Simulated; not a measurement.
# Al2LuGe2, r2SCAN: a self-consistent calculation at fixed positions

Program: an electronic-structure code (development build), plane waves with its own PAW datasets. The cell matches entry 1537026 of the Crystallography Open Database, at 0.992 times its volume per atom.

## Input

Lengths are in Å, energies in eV and positions fractional. Keys for the starting density, mixing and convergence are left out.

```yaml
crystal:
  lattice:
    - [4.14876961, 0.0, 0.0]
    - [-2.0743848, 3.59294418, 0.0]
    - [0.0, 0.0, 6.59714206]
  atoms:
    - { symbol: Al, position: [0.3333, 0.6667, 0.6415] }
    - { symbol: Al, position: [0.6667, 0.3333, 0.3585] }
    - { symbol: Lu, position: [0.0, 0.0, 0.0] }
    - { symbol: Ge, position: [0.3333, 0.6667, 0.25137] }
    - { symbol: Ge, position: [0.6667, 0.3333, 0.74863] }
kpoints:
  mp_grid: { grid: [5, 5, 3], shift: [0.0, 0.0, 0.5] }
magnetization:
  spin_polarized: false
scf:
  occupations: { method: fermi_dirac }
  lower_state_search: "off"
hamiltonian:
  pseudopotentials: { kind: paw }
  xc: r2scan
basis:
  ecutwfc: 500
```

## Result

- Free energy: -24432.4391 eV per cell, -4886.4878 eV per atom (its zero depends on the PAW datasets)
- Energy extrapolated to zero smearing: -24432.4168 eV per cell
- Valence electrons: 59
- k-points at the start of the run: 24
- Spin: not polarised

Electrons near each atom are the smooth valence density's integral over a sphere (radii in Å: Al 1.40, Lu 1.40, Ge 1.40). The spheres may overlap, only waves up to 11 Å⁻¹ are summed, and the values aren't ionic charges.

| Atom | Electrons |
|---|---|
| Al 1 | 2.22 |
| Al 2 | 2.22 |
| Lu 3 | 22.83 |
| Ge 4 | 13.31 |
| Ge 5 | 13.31 |

Long-wave Fourier components of the smooth valence density, as its integral over the cell times exp(-iG·r), in electrons:

| h k l | d, Å | Re | Im |
|---|---|---|---|
| 0 0 1 | 6.597 | 19.8 | 0.00 |
| 0 1 0 | 3.593 | 7.23 | 0.00 |
| 1 0 0 | 3.593 | 7.23 | 0.00 |
| 1 -1 0 | 3.593 | 7.22 | 0.00 |
| 0 0 2 | 3.299 | -2.83 | 0.00 |
| 0 1 1 | 3.155 | 34.7 | 0.00 |
| 0 1 -1 | 3.155 | 1.51 | 0.00 |
| 1 0 1 | 3.155 | 1.51 | 0.00 |
| 1 0 -1 | 3.155 | 34.7 | 0.00 |
| 1 -1 1 | 3.155 | 34.7 | 0.00 |
| 1 -1 -1 | 3.155 | 1.52 | 0.00 |
| 0 1 2 | 2.430 | 23.2 | 0.00 |
| 0 1 -2 | 2.430 | 23.5 | 0.00 |
| 1 0 2 | 2.430 | 23.5 | 0.00 |

This state isn't known to be the ground state.
